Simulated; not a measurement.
# BiAgCs2Br6, r2SCAN: a self-consistent calculation at fixed positions

Program: an electronic-structure code (development build), plane waves with its own PAW datasets. The cell is a known structure type with other elements put in, at an estimated volume. It was generated, and needn't be a real material.

## Input

Lengths are in Å, energies in eV and positions fractional. Keys for the starting density, mixing and convergence are left out.

```yaml
crystal:
  lattice:
    - [0.0, 5.584792, 5.584792]
    - [5.584792, 0.0, 5.584792]
    - [5.584792, 5.584792, 0.0]
  atoms:
    - { symbol: Bi, position: [0.0, 0.0, 0.0] }
    - { symbol: Ag, position: [0.5, 0.5, 0.5] }
    - { symbol: Cs, position: [0.75, 0.75, 0.75] }
    - { symbol: Cs, position: [0.25, 0.25, 0.25] }
    - { symbol: Br, position: [0.7522, 0.7522, 0.2478] }
    - { symbol: Br, position: [0.2478, 0.2478, 0.7522] }
    - { symbol: Br, position: [0.2478, 0.7522, 0.7522] }
    - { symbol: Br, position: [0.7522, 0.2478, 0.2478] }
    - { symbol: Br, position: [0.7522, 0.2478, 0.7522] }
    - { symbol: Br, position: [0.2478, 0.7522, 0.2478] }
kpoints:
  mp_grid: { grid: [3, 3, 3], shift: [0.0, 0.0, 0.0] }
magnetization:
  spin_polarized: false
scf:
  occupations: { method: fermi_dirac }
  lower_state_search: "off"
hamiltonian:
  pseudopotentials: { kind: paw }
  xc: r2scan
basis:
  ecutwfc: 500
```

## Result

- Free energy: -48156.9169 eV per cell, -4815.6917 eV per atom (its zero depends on the PAW datasets)
- Energy extrapolated to zero smearing: -48156.9168 eV per cell
- Valence electrons: 94
- k-points at the start of the run: 4
- Spin: not polarised

Electrons near each atom are the smooth valence density's integral over a sphere (radii in Å: Bi 1.40, Ag 1.40, Cs 1.40, Br 1.40). The spheres may overlap, only waves up to 11 Å⁻¹ are summed, and the values aren't ionic charges.

| Atom | Electrons |
|---|---|
| Bi 1 | 12.67 |
| Ag 2 | 17.89 |
| Cs 3 | 6.66 |
| Cs 4 | 6.66 |
| Br 5 | 6.13 |
| Br 6 | 6.13 |
| Br 7 | 6.13 |
| Br 8 | 6.13 |
| Br 9 | 6.13 |
| Br 10 | 6.13 |

Long-wave Fourier components of the smooth valence density, as its integral over the cell times exp(-iG·r), in electrons:

| h k l | d, Å | Re | Im |
|---|---|---|---|
| 0 0 1 | 6.449 | -4.12 | 0.00 |
| 0 1 0 | 6.449 | -4.12 | 0.00 |
| 1 0 0 | 6.449 | -4.12 | 0.00 |
| 1 1 1 | 6.449 | -4.12 | 0.00 |
| 0 1 1 | 5.585 | 27.0 | 0.00 |
| 1 0 1 | 5.585 | 27.0 | 0.00 |
| 1 1 0 | 5.585 | 27.0 | 0.00 |
| 1 2 1 | 3.949 | 25.2 | 0.00 |
| 2 1 1 | 3.949 | 25.2 | 0.00 |
| 0 1 -1 | 3.949 | 25.2 | 0.00 |
| 1 0 -1 | 3.949 | 25.2 | 0.00 |
| 1 1 2 | 3.949 | 25.2 | 0.00 |
| 1 -1 0 | 3.949 | 25.2 | 0.00 |
| 0 1 2 | 3.368 | -5.01 | 0.00 |

This state isn't known to be the ground state.
